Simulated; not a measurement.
# F6NiTl2, PBE with spin-orbit coupling: a self-consistent calculation at fixed positions

Program: an electronic-structure code (development build), plane waves with its own PAW datasets. The cell is a known structure type with other elements put in, at an estimated volume. It was generated, and needn't be a real material.

## Input

Lengths are in Å, energies in eV and positions fractional. Keys for the starting density, mixing and convergence are left out.

```yaml
crystal:
  lattice:
    - [0.0, 3.913552, 3.913552]
    - [3.913552, 0.0, 3.913552]
    - [3.913552, 3.913552, 0.0]
  atoms:
    - { symbol: F, position: [0.798, 0.202, 0.202] }
    - { symbol: F, position: [0.202, 0.798, 0.202] }
    - { symbol: F, position: [0.202, 0.798, 0.798] }
    - { symbol: F, position: [0.798, 0.202, 0.798] }
    - { symbol: F, position: [0.202, 0.202, 0.798] }
    - { symbol: F, position: [0.798, 0.798, 0.202] }
    - { symbol: Ni, position: [0.0, 0.0, 0.0] }
    - { symbol: Tl, position: [0.25, 0.25, 0.25] }
    - { symbol: Tl, position: [0.75, 0.75, 0.75] }
kpoints:
  mp_grid: { grid: [4, 4, 4], shift: [0.0, 0.0, 0.0] }
magnetization:
  noncollinear: true
  spin_orbit: true
scf:
  occupations: { method: fermi_dirac }
hamiltonian:
  pseudopotentials: { kind: paw_fr }
  xc: pbe
basis:
  ecutwfc: 420
```

## Result

- Free energy: -33642.9822 eV per cell, -3738.1091 eV per atom (its zero depends on the PAW datasets)
- Energy extrapolated to zero smearing: -33642.9822 eV per cell
- Valence electrons: 86
- k-points at the start of the run: 8
- Spin: spinor wavefunctions, with every site's spin moment under 0.01 μB

Electrons near each atom are the smooth valence density's integral over a sphere (radii in Å: F 0.96, Ni 1.38, Tl 1.40). The spheres may overlap, only waves up to 11 Å⁻¹ are summed, and the values aren't ionic charges.

| Atom | Electrons |
|---|---|
| F 1 | 6.89 |
| F 2 | 6.89 |
| F 3 | 6.89 |
| F 4 | 6.89 |
| F 5 | 6.89 |
| F 6 | 6.89 |
| Ni 7 | 24.94 |
| Tl 8 | 11.18 |
| Tl 9 | 11.18 |

Long-wave Fourier components of the smooth valence density, as its integral over the cell times exp(-iG·r), in electrons:

| h k l | d, Å | Re | Im |
|---|---|---|---|
| 1 1 1 | 4.519 | 26.6 | 0.00 |
| 0 0 1 | 4.519 | 26.6 | 0.00 |
| 0 1 0 | 4.519 | 26.6 | 0.00 |
| 1 0 0 | 4.519 | 26.6 | 0.00 |
| 0 1 1 | 3.914 | 11.5 | 0.00 |
| 1 0 1 | 3.914 | 11.5 | 0.00 |
| 1 1 0 | 3.914 | 11.5 | 0.00 |
| 1 1 2 | 2.767 | 18.6 | 0.00 |
| 1 2 1 | 2.767 | 18.6 | 0.00 |
| 1 -1 0 | 2.767 | 18.6 | 0.00 |
| 2 1 1 | 2.767 | 18.6 | 0.00 |
| 0 1 -1 | 2.767 | 18.6 | 0.00 |
| 1 0 -1 | 2.767 | 18.6 | 0.00 |
| 0 1 2 | 2.360 | 9.82 | 0.00 |

This state isn't known to be the ground state.
